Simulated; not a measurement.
# SnNiTh, PBE: a self-consistent calculation at fixed positions

Program: an electronic-structure code (development build), plane waves with its own PAW datasets. The cell matches entry 1523357 of the Crystallography Open Database, at 1.028 times its volume per atom.

## Input

Lengths are in Å, energies in eV and positions fractional. Keys for the starting density, mixing and convergence are left out.

```yaml
crystal:
  lattice:
    - [0.0, 3.301951, 3.301951]
    - [3.301951, 0.0, 3.301951]
    - [3.301951, 3.301951, 0.0]
  atoms:
    - { symbol: Sn, position: [0.0, 0.0, 0.0] }
    - { symbol: Ni, position: [0.25, 0.25, 0.25] }
    - { symbol: Th, position: [0.5, 0.5, 0.5] }
kpoints:
  mp_grid: { grid: [5, 5, 5], shift: [0.0, 0.0, 0.0] }
magnetization:
  spin_polarized: false
scf:
  occupations: { method: fermi_dirac }
  lower_state_search: "off"
hamiltonian:
  pseudopotentials: { kind: paw }
  xc: pbe
basis:
  ecutwfc: 420
```

## Result

- Free energy: -25099.6482 eV per cell, -8366.5494 eV per atom (its zero depends on the PAW datasets)
- Energy extrapolated to zero smearing: -25099.6389 eV per cell
- Valence electrons: 44
- k-points at the start of the run: 10
- Spin: not polarised

Electrons near each atom are the smooth valence density's integral over a sphere (radii in Å: Sn 1.40, Ni 1.38, Th 1.40). The spheres may overlap, only waves up to 11 Å⁻¹ are summed, and the values aren't ionic charges.

| Atom | Electrons |
|---|---|
| Sn 1 | 12.35 |
| Ni 2 | 17.73 |
| Th 3 | 8.54 |

Long-wave Fourier components of the smooth valence density, as the integral over the cell of the density times exp(-iG·r), in electrons:

| h k l | d, Å | Re | Im |
|---|---|---|---|
| 0 0 1 | 3.813 | 4.10 | -15.1 |
| 0 1 0 | 3.813 | 4.10 | -15.1 |
| 1 0 0 | 3.813 | 4.10 | -15.1 |
| 1 1 1 | 3.813 | 4.10 | 15.1 |
| 0 1 1 | 3.302 | -0.87 | 0.00 |
| 1 0 1 | 3.302 | -0.87 | 0.00 |
| 1 1 0 | 3.302 | -0.87 | 0.00 |
| 0 1 -1 | 2.335 | 20.0 | 0.00 |
| 1 0 -1 | 2.335 | 20.0 | 0.00 |
| 1 1 2 | 2.335 | 20.0 | 0.00 |
| 1 2 1 | 2.335 | 20.0 | 0.00 |
| 1 -1 0 | 2.335 | 20.0 | 0.00 |
| 2 1 1 | 2.335 | 20.0 | 0.00 |
| 0 1 2 | 1.991 | 4.13 | 10.3 |

This state isn't known to be the ground state. Spin polarisation was switched off, and a magnetic state may lie much lower.
